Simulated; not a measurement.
# Sn6Cu6Er6, PBE: a self-consistent calculation at fixed positions

Program: an electronic-structure code (development build), plane waves with its own PAW datasets. The cell is a crystal's, with a point defect. It was generated, and needn't be a real material.

## Input

Lengths are in Å, energies in eV and positions fractional. Keys for the starting density, mixing and convergence are left out.

```yaml
crystal:
  lattice:
    - [7.50218, 0.003443, 0.001189]
    - [-3.748109, 6.467721, 0.00037]
    - [0.001175, 0.001101, 7.401107]
  atoms:
    - { symbol: Sn, position: [0.291536, 0.994109, 0.245724] }
    - { symbol: Sn, position: [0.25311, 0.009399, 0.781471] }
    - { symbol: Cu, position: [0.745944, 0.737861, 0.251597] }
    - { symbol: Sn, position: [0.704572, 0.715929, 0.815794] }
    - { symbol: Sn, position: [0.925149, 0.213512, 0.234692] }
    - { symbol: Sn, position: [0.050519, 0.312616, 0.770952] }
    - { symbol: Cu, position: [0.706843, 0.341228, 0.260371] }
    - { symbol: Cu, position: [0.680008, 0.325697, 0.779446] }
    - { symbol: Cu, position: [0.407074, 0.679377, 0.279127] }
    - { symbol: Cu, position: [0.293696, 0.676406, 0.784119] }
    - { symbol: Er, position: [0.538326, 0.981673, 0.024066] }
    - { symbol: Er, position: [0.639997, 0.996616, 0.463626] }
    - { symbol: Er, position: [0.382388, 0.433583, 0.991191] }
    - { symbol: Er, position: [0.407525, 0.375006, 0.534274] }
    - { symbol: Er, position: [0.005952, 0.624391, 0.02506] }
    - { symbol: Er, position: [0.982331, 0.603169, 0.483736] }
    - { symbol: Sn, position: [0.959083, 0.989723, 0.028861] }
    - { symbol: Cu, position: [0.039989, 0.034971, 0.491686] }
kpoints:
  mp_grid: { grid: [3, 3, 3], shift: [0.5, 0.0, 0.5] }
magnetization:
  spin_polarized: false
scf:
  occupations: { method: fermi_dirac }
  lower_state_search: "off"
hamiltonian:
  pseudopotentials: { kind: paw }
  xc: pbe
basis:
  ecutwfc: 420
```

## Result

- Free energy: -148409.8631 eV per cell, -8244.9924 eV per atom (its zero depends on the PAW datasets)
- Energy extrapolated to zero smearing: -148408.2581 eV per cell
- Valence electrons: 330
- k-points at the start of the run: 14
- Spin: not polarised

Electrons near each atom are the smooth valence density's integral over a sphere (radii in Å: Sn 1.40, Cu 1.40, Er 1.40). The spheres may overlap, only waves up to 11 Å⁻¹ are summed, and the values aren't ionic charges.

| Atom | Electrons |
|---|---|
| Sn 1 | 12.54 |
| Sn 2 | 12.47 |
| Cu 3 | 18.65 |
| Sn 4 | 12.53 |
| Sn 5 | 12.85 |
| Sn 6 | 12.50 |
| Cu 7 | 18.82 |
| Cu 8 | 18.46 |
| Cu 9 | 18.65 |
| Cu 10 | 18.80 |
| Er 11 | 20.37 |
| Er 12 | 20.22 |
| Er 13 | 20.28 |
| Er 14 | 20.08 |
| Er 15 | 20.22 |
| Er 16 | 20.06 |
| Sn 17 | 12.86 |
| Cu 18 | 18.57 |

Long-wave Fourier components of the smooth valence density, as its integral over the cell times exp(-iG·r), in electrons:

| h k l | d, Å | Re | Im |
|---|---|---|---|
| 0 0 1 | 7.401 | 8.24 | -17.9 |
| 1 0 0 | 6.493 | -11.3 | 9.49 |
| 1 -1 0 | 6.487 | -7.12 | 1.70 |
| 0 1 0 | 6.469 | -7.72 | 11.0 |
| 1 0 1 | 4.882 | 21.8 | -4.55 |
| 1 0 -1 | 4.880 | -40.4 | -7.57 |
| 1 -1 1 | 4.879 | -5.85 | 3.09 |
| 1 -1 -1 | 4.878 | -18.3 | 2.28 |
| 0 1 1 | 4.872 | 7.15 | -3.04 |
| 0 1 -1 | 4.870 | -23.0 | 30.0 |
| 2 -1 0 | 3.751 | 16.6 | -36.7 |
| 1 1 0 | 3.741 | 13.7 | 11.5 |
| 1 -2 0 | 3.738 | 15.8 | 20.1 |
| 0 0 2 | 3.701 | -1.15 | 25.2 |

This state isn't known to be the ground state.
